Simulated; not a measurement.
# Pt6Sc2, HSE06: a self-consistent calculation at fixed positions

Program: an electronic-structure code (development build), plane waves with its own PAW datasets. The cell is a known structure type with other elements put in, then strained and with its atoms displaced. It was generated, and needn't be a real material.

## Input

Lengths are in Å, energies in eV and positions fractional. Keys for the starting density, mixing and convergence are left out.

```yaml
crystal:
  lattice:
    - [-0.012306, -0.055215, 6.163868]
    - [4.923767, -3.478251, 3.103507]
    - [4.994284, 3.560456, -3.123325]
  atoms:
    - { symbol: Pt, position: [0.489594, 0.996906, 0.497815] }
    - { symbol: Pt, position: [0.992976, 0.001547, 0.495734] }
    - { symbol: Pt, position: [0.491372, 0.513906, 0.987357] }
    - { symbol: Pt, position: [0.005143, 0.488573, 0.001898] }
    - { symbol: Sc, position: [0.493998, 0.004509, 0.005095] }
    - { symbol: Pt, position: [0.512603, 0.488188, 0.511125] }
    - { symbol: Pt, position: [0.006105, 0.508213, 0.51201] }
    - { symbol: Sc, position: [0.016792, 0.006392, 0.023372] }
kpoints:
  mp_grid: { grid: [2, 2, 2], shift: [0, 0, 0] }
magnetization:
  spin_polarized: false
scf:
  occupations: { method: fermi_dirac }
hamiltonian:
  pseudopotentials: { kind: paw }
  xc: hse06
basis:
  ecutwfc: 420
```

## Result

The hybrid ran on the mesh above. Its free energy and density were then corrected to a 4×3×3 mesh, by adding the change that a PBE run showed between the two meshes.

- Free energy: -79415.9451 eV per cell, -9926.9931 eV per atom (its zero depends on the PAW datasets)
- Valence electrons: 130
- k-points at the start of the run: 8
- Spin: not polarised

Electrons near each atom are the smooth valence density's integral over a sphere (radii in Å: Pt 1.40, Sc 1.40). The spheres may overlap, only waves up to 11 Å⁻¹ are summed, and the values aren't ionic charges.

| Atom | Electrons |
|---|---|
| Pt 1 | 16.55 |
| Pt 2 | 16.55 |
| Pt 3 | 16.56 |
| Pt 4 | 16.56 |
| Sc 5 | 9.06 |
| Pt 6 | 16.50 |
| Pt 7 | 16.50 |
| Sc 8 | 9.07 |

Long-wave Fourier components of the smooth valence density, as its integral over the cell times exp(-iG·r), in electrons:

| h k l | d, Å | Re | Im |
|---|---|---|---|
| 0 0 1 | 5.754 | -13.4 | 1.05 |
| 0 1 0 | 5.665 | -13.2 | -0.60 |
| 1 0 -1 | 5.243 | 0.01 | -0.37 |
| 1 1 0 | 5.226 | 0.02 | -1.96 |
| 0 1 1 | 4.958 | -13.2 | -5.49 |
| 1 1 -1 | 4.662 | -0.07 | -2.97 |
| 1 0 0 | 4.580 | 0.03 | -2.16 |
| 0 1 -1 | 3.491 | -10.7 | 4.25 |
| 1 0 -2 | 3.420 | -0.07 | 1.77 |
| 1 1 1 | 3.378 | -0.46 | -2.24 |
| 1 2 0 | 3.373 | -0.13 | -1.82 |
| 1 -1 -1 | 3.351 | 0.03 | 3.89 |
| 2 1 -1 | 3.082 | -9.83 | -2.57 |
| 0 1 2 | 3.007 | -9.55 | -0.03 |

This state isn't known to be the ground state.
